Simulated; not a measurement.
# MoNb3O12K4, r2SCAN: a self-consistent calculation at fixed positions

Program: an electronic-structure code (development build), plane waves with its own PAW datasets. The cell is a crystal's, with a point defect. It was generated, and needn't be a real material.

## Input

Lengths are in Å, energies in eV and positions fractional. Keys for the starting density, mixing and convergence are left out.

```yaml
crystal:
  lattice:
    - [4.01735314, 4.01735314, 0.0]
    - [-4.01735314, 4.01735314, 0.0]
    - [0.0, 0.0, 8.03470628]
  atoms:
    - { symbol: Mo, position: [0.0, 0.0, 0.0], spin: 1.0 }
    - { symbol: Nb, position: [0.0, 0.0, 0.5] }
    - { symbol: Nb, position: [0.5, 0.5, 0.0] }
    - { symbol: Nb, position: [0.5, 0.5, 0.5] }
    - { symbol: O, position: [0.257611467, 0.742388533, 0.0] }
    - { symbol: O, position: [0.25, 0.75, 0.5] }
    - { symbol: O, position: [0.742388533, 0.257611467, 0.0] }
    - { symbol: O, position: [0.75, 0.25, 0.5] }
    - { symbol: O, position: [0.257611467, 0.257611467, 0.0] }
    - { symbol: O, position: [0.25, 0.25, 0.5] }
    - { symbol: O, position: [0.742388533, 0.742388533, 0.0] }
    - { symbol: O, position: [0.75, 0.75, 0.5] }
    - { symbol: O, position: [0.0, 0.0, 0.257611467] }
    - { symbol: O, position: [0.0, 0.0, 0.742388533] }
    - { symbol: O, position: [0.5, 0.5, 0.25] }
    - { symbol: O, position: [0.5, 0.5, 0.75] }
    - { symbol: K, position: [0.5, 0.0, 0.25] }
    - { symbol: K, position: [0.5, 0.0, 0.75] }
    - { symbol: K, position: [0.0, 0.5, 0.25] }
    - { symbol: K, position: [0.0, 0.5, 0.75] }
kpoints:
  mp_grid: { grid: [3, 3, 3], shift: [0.5, 0.5, 0.0] }
magnetization:
  spin_polarized: true
scf:
  occupations: { method: gaussian, width: 0.0252 }
hamiltonian:
  pseudopotentials: { kind: paw }
  xc: r2scan
basis:
  ecutwfc: 500
```

## Result

- Free energy: -31671.6204 eV per cell, -1583.5810 eV per atom (its zero depends on the PAW datasets)
- Energy extrapolated to zero smearing: -31671.6191 eV per cell
- Valence electrons: 161
- k-points at the start of the run: 14 (the crystal's symmetry wasn't imposed)
- Spin: collinear
- Total spin moment of the cell: about 1.0 μB

Electrons near each atom are the smooth valence density's integral over a sphere (radii in Å: Mo 1.40, Nb 1.40, O 0.95, K 1.40). The spheres may overlap, only waves up to 11 Å⁻¹ are summed, and the values aren't ionic charges. The spin moments are the program's own, from other spheres that don't overlap.

| Atom | Electrons | Spin moment, μB |
|---|---|---|
| Mo 1 | 12.59 | 0.58 |
| Nb 2 | 11.95 | 0.02 |
| Nb 3 | 12.12 | 0.05 |
| Nb 4 | 11.79 | 0.02 |
| O 5 | 5.74 | -0.02 |
| O 6 | 5.77 | -0.01 |
| O 7 | 5.74 | -0.02 |
| O 8 | 5.77 | -0.01 |
| O 9 | 5.75 | 0.00 |
| O 10 | 5.77 | 0.00 |
| O 11 | 5.75 | 0.00 |
| O 12 | 5.77 | 0.00 |
| O 13 | 5.74 | -0.02 |
| O 14 | 5.74 | -0.02 |
| O 15 | 5.77 | -0.01 |
| O 16 | 5.77 | -0.01 |
| K 17 | 7.92 | 0.00 |
| K 18 | 7.92 | 0.00 |
| K 19 | 7.92 | 0.00 |
| K 20 | 7.92 | 0.00 |

Long-wave Fourier components of the smooth valence density, as its integral over the cell times exp(-iG·r), in electrons:

| h k l | d, Å | Re | Im |
|---|---|---|---|
| 0 0 1 | 8.035 | 0.40 | 0.00 |
| 0 1 0 | 5.681 | -0.14 | 0.00 |
| 1 0 0 | 5.681 | -0.14 | 0.00 |
| 0 1 1 | 4.639 | -0.58 | 0.00 |
| 0 1 -1 | 4.639 | -0.58 | 0.00 |
| 1 0 1 | 4.639 | -0.58 | 0.00 |
| 1 0 -1 | 4.639 | -0.58 | 0.00 |
| 0 0 2 | 4.017 | 30.5 | 0.00 |
| 1 1 0 | 4.017 | 30.4 | 0.00 |
| 1 -1 0 | 4.017 | 30.5 | 0.00 |
| 1 1 1 | 3.593 | 0.51 | 0.00 |
| 1 1 -1 | 3.593 | 0.51 | 0.00 |
| 1 -1 1 | 3.593 | 0.54 | 0.00 |
| 1 -1 -1 | 3.593 | 0.54 | 0.00 |

This state isn't known to be the ground state.
